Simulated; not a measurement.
# SiMg2S4, a composed functional: a self-consistent calculation at fixed positions

Program: an electronic-structure code (development build), plane waves with its own PAW datasets. The cell is a known structure type with other elements put in, then strained and with its atoms displaced. It was generated, and needn't be a real material.

## Input

Lengths are in Å, energies in eV and positions fractional. Keys for the starting density, mixing and convergence are left out.

```yaml
crystal:
  lattice:
    - [-0.077654, 4.314729, 0.021658]
    - [4.195971, -0.077654, -0.036977]
    - [2.114203, 2.086297, -6.298618]
  atoms:
    - { symbol: Si, position: [0.008014, 0.982325, 0.005048] }
    - { symbol: Mg, position: [0.350589, 0.366641, 0.259057] }
    - { symbol: Mg, position: [0.616942, 0.597185, 0.763468] }
    - { symbol: S, position: [0.49456, 0.990539, 0.991959] }
    - { symbol: S, position: [0.024059, 0.517214, 0.980601] }
    - { symbol: S, position: [0.164271, 0.164822, 0.65631] }
    - { symbol: S, position: [0.81577, 0.832541, 0.353435] }
kpoints:
  mp_grid: { grid: [5, 5, 3], shift: [0.5, 0.5, 0.5] }
magnetization:
  spin_polarized: false
scf:
  occupations: { method: fermi_dirac, width: 0.0657 }
  lower_state_search: "off"
hamiltonian:
  pseudopotentials: { kind: paw }
  xc: { exchange: r2scan, correlation: pbesol }
basis:
  ecutwfc: 500
```

## Result

- Free energy: -8135.4875 eV per cell, -1162.2125 eV per atom (its zero depends on the PAW datasets)
- Energy extrapolated to zero smearing: -8135.4731 eV per cell
- Valence electrons: 48
- k-points at the start of the run: 38
- Spin: not polarised

Electrons near each atom are the smooth valence density's integral over a sphere (radii in Å: Si 1.40, Mg 1.40, S 1.32). The spheres may overlap, only waves up to 11 Å⁻¹ are summed, and the values aren't ionic charges.

| Atom | Electrons |
|---|---|
| Si 1 | 4.73 |
| Mg 2 | 8.75 |
| Mg 3 | 8.93 |
| S 4 | 5.91 |
| S 5 | 5.97 |
| S 6 | 5.53 |
| S 7 | 5.49 |

Long-wave Fourier components of the smooth valence density, as its integral over the cell times exp(-iG·r), in electrons:

| h k l | d, Å | Re | Im |
|---|---|---|---|
| 0 0 1 | 6.290 | 7.16 | 0.97 |
| 1 0 0 | 4.091 | -5.05 | -1.70 |
| 1 0 1 | 4.067 | -6.37 | -0.90 |
| 0 1 1 | 3.999 | -5.54 | -0.02 |
| 0 1 0 | 3.958 | -5.95 | -0.44 |
| 0 0 2 | 3.145 | -9.13 | 3.09 |
| 1 -1 0 | 3.063 | 14.9 | 0.14 |
| 1 0 -1 | 3.021 | 5.57 | 0.59 |
| 1 0 2 | 2.992 | 4.62 | -0.69 |
| 0 1 2 | 2.991 | 5.80 | 0.06 |
| 1 1 1 | 2.953 | 14.6 | 2.26 |
| 0 1 -1 | 2.940 | 4.59 | 2.33 |
| 1 -1 -1 | 2.775 | -8.04 | 0.10 |
| 1 -1 1 | 2.733 | -4.46 | -0.60 |

This state isn't known to be the ground state.
